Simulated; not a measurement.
# Rh4Si4, revPBE with spin-orbit coupling: a self-consistent calculation at fixed positions

Program: an electronic-structure code (development build), plane waves with its own PAW datasets. The cell is a known structure type with other elements put in, at an estimated volume. It was generated, and needn't be a real material.

## Input

Lengths are in Å, energies in eV and positions fractional. Keys for the starting density, mixing and convergence are left out.

```yaml
crystal:
  lattice:
    - [5.801262, 0.0, 0.0]
    - [0.0, 5.47169, 0.0]
    - [0.0, 0.0, 3.523592]
  atoms:
    - { symbol: Rh, position: [0.195, 0.01, 0.25] }
    - { symbol: Rh, position: [0.805, 0.99, 0.75] }
    - { symbol: Rh, position: [0.695, 0.49, 0.75] }
    - { symbol: Rh, position: [0.305, 0.51, 0.25] }
    - { symbol: Si, position: [0.59, 0.195, 0.25] }
    - { symbol: Si, position: [0.41, 0.805, 0.75] }
    - { symbol: Si, position: [0.09, 0.305, 0.75] }
    - { symbol: Si, position: [0.91, 0.695, 0.25] }
kpoints:
  mp_grid: { grid: [3, 4, 5], shift: [0.0, 0.0, 0.0] }
magnetization:
  noncollinear: true
  spin_orbit: true
scf:
  occupations: { method: methfessel_paxton, width: 0.0519 }
hamiltonian:
  pseudopotentials: { kind: paw_fr }
  xc: revpbe
basis:
  ecutwfc: 420
```

## Result

- Free energy: -28197.7292 eV per cell, -3524.7162 eV per atom (its zero depends on the PAW datasets)
- Energy extrapolated to zero smearing: -28197.7293 eV per cell
- Valence electrons: 84
- k-points at the start of the run: 18
- Spin: spinor wavefunctions, with every site's spin moment under 0.01 μB

Electrons near each atom are the smooth valence density's integral over a sphere (radii in Å: Rh 1.40, Si 1.40). The spheres may overlap, only waves up to 11 Å⁻¹ are summed, and the values aren't ionic charges.

| Atom | Electrons |
|---|---|
| Rh 1 | 16.70 |
| Rh 2 | 16.70 |
| Rh 3 | 16.70 |
| Rh 4 | 16.70 |
| Si 5 | 3.77 |
| Si 6 | 3.77 |
| Si 7 | 3.77 |
| Si 8 | 3.77 |

Long-wave Fourier components of the smooth valence density, as its integral over the cell times exp(-iG·r), in electrons:

| h k l | d, Å | Re | Im |
|---|---|---|---|
| 1 1 0 | 3.981 | 15.3 | 0.00 |
| 1 -1 0 | 3.981 | 15.3 | 0.00 |
| 1 0 1 | 3.012 | -38.2 | 0.00 |
| 1 0 -1 | 3.012 | 38.2 | 0.00 |
| 2 0 0 | 2.901 | -30.5 | 0.00 |
| 0 2 0 | 2.736 | 36.8 | 0.00 |
| 1 1 1 | 2.638 | 1.27 | 0.00 |
| 1 1 -1 | 2.638 | -1.27 | 0.00 |
| 1 -1 1 | 2.638 | -1.27 | 0.00 |
| 1 -1 -1 | 2.638 | 1.27 | 0.00 |
| 2 1 0 | 2.563 | -3.37 | 0.00 |
| 2 -1 0 | 2.563 | 3.37 | 0.00 |
| 1 2 0 | 2.474 | -3.49 | 0.00 |
| 1 -2 0 | 2.474 | 3.49 | 0.00 |

This state isn't known to be the ground state.
